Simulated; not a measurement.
# PrRh, a composed functional: a self-consistent calculation at fixed positions

Program: an electronic-structure code (development build), plane waves with its own PAW datasets. The cell is a known structure type with other elements put in, at an estimated volume. It was generated, and needn't be a real material.

## Input

Lengths are in Å, energies in eV and positions fractional. Keys for the starting density, mixing and convergence are left out.

```yaml
crystal:
  lattice:
    - [3.67924059, 0.0, 0.0]
    - [0.0, 3.67924059, 0.0]
    - [0.0, 0.0, 3.67924059]
  atoms:
    - { symbol: Pr, position: [0.5, 0.5, 0.5] }
    - { symbol: Rh, position: [0.0, 0.0, 0.0] }
kpoints:
  mp_grid: { grid: [5, 5, 5], shift: [0.0, 0.0, 0.0] }
magnetization:
  spin_polarized: false
scf:
  occupations: { method: tetrahedron }
  lower_state_search: "off"
hamiltonian:
  pseudopotentials: { kind: paw }
  xc: { exchange: { rpw86: 0.32, pbe: 0.68 }, correlation: pbe }
basis:
  ecutwfc: 420
```

## Result

- Free energy: -13370.6756 eV per cell, -6685.3378 eV per atom (its zero depends on the PAW datasets)
- Valence electrons: 30
- k-points at the start of the run: 10
- Spin: not polarised

Electrons near each atom are the smooth valence density's integral over a sphere (radii in Å: Pr 1.40, Rh 1.40). The spheres may overlap, only waves up to 11 Å⁻¹ are summed, and the values aren't ionic charges.

| Atom | Electrons |
|---|---|
| Pr 1 | 10.38 |
| Rh 2 | 16.04 |

Long-wave Fourier components of the smooth valence density, as the integral over the cell of the density times exp(-iG·r), in electrons:

| h k l | d, Å | Re | Im |
|---|---|---|---|
| 0 0 1 | 3.679 | 5.30 | 0.00 |
| 0 1 0 | 3.679 | 5.30 | 0.00 |
| 1 0 0 | 3.679 | 5.30 | 0.00 |
| 0 1 1 | 2.602 | 13.8 | 0.00 |
| 0 1 -1 | 2.602 | 13.8 | 0.00 |
| 1 0 1 | 2.602 | 13.8 | 0.00 |
| 1 0 -1 | 2.602 | 13.8 | 0.00 |
| 1 1 0 | 2.602 | 13.8 | 0.00 |
| 1 -1 0 | 2.602 | 13.8 | 0.00 |
| 1 1 1 | 2.124 | 4.30 | 0.00 |
| 1 1 -1 | 2.124 | 4.30 | 0.00 |
| 1 -1 1 | 2.124 | 4.30 | 0.00 |
| 1 -1 -1 | 2.124 | 4.30 | 0.00 |
| 0 0 2 | 1.840 | 7.58 | 0.00 |

This state isn't known to be the ground state. Spin polarisation was switched off, and a magnetic state may lie much lower.
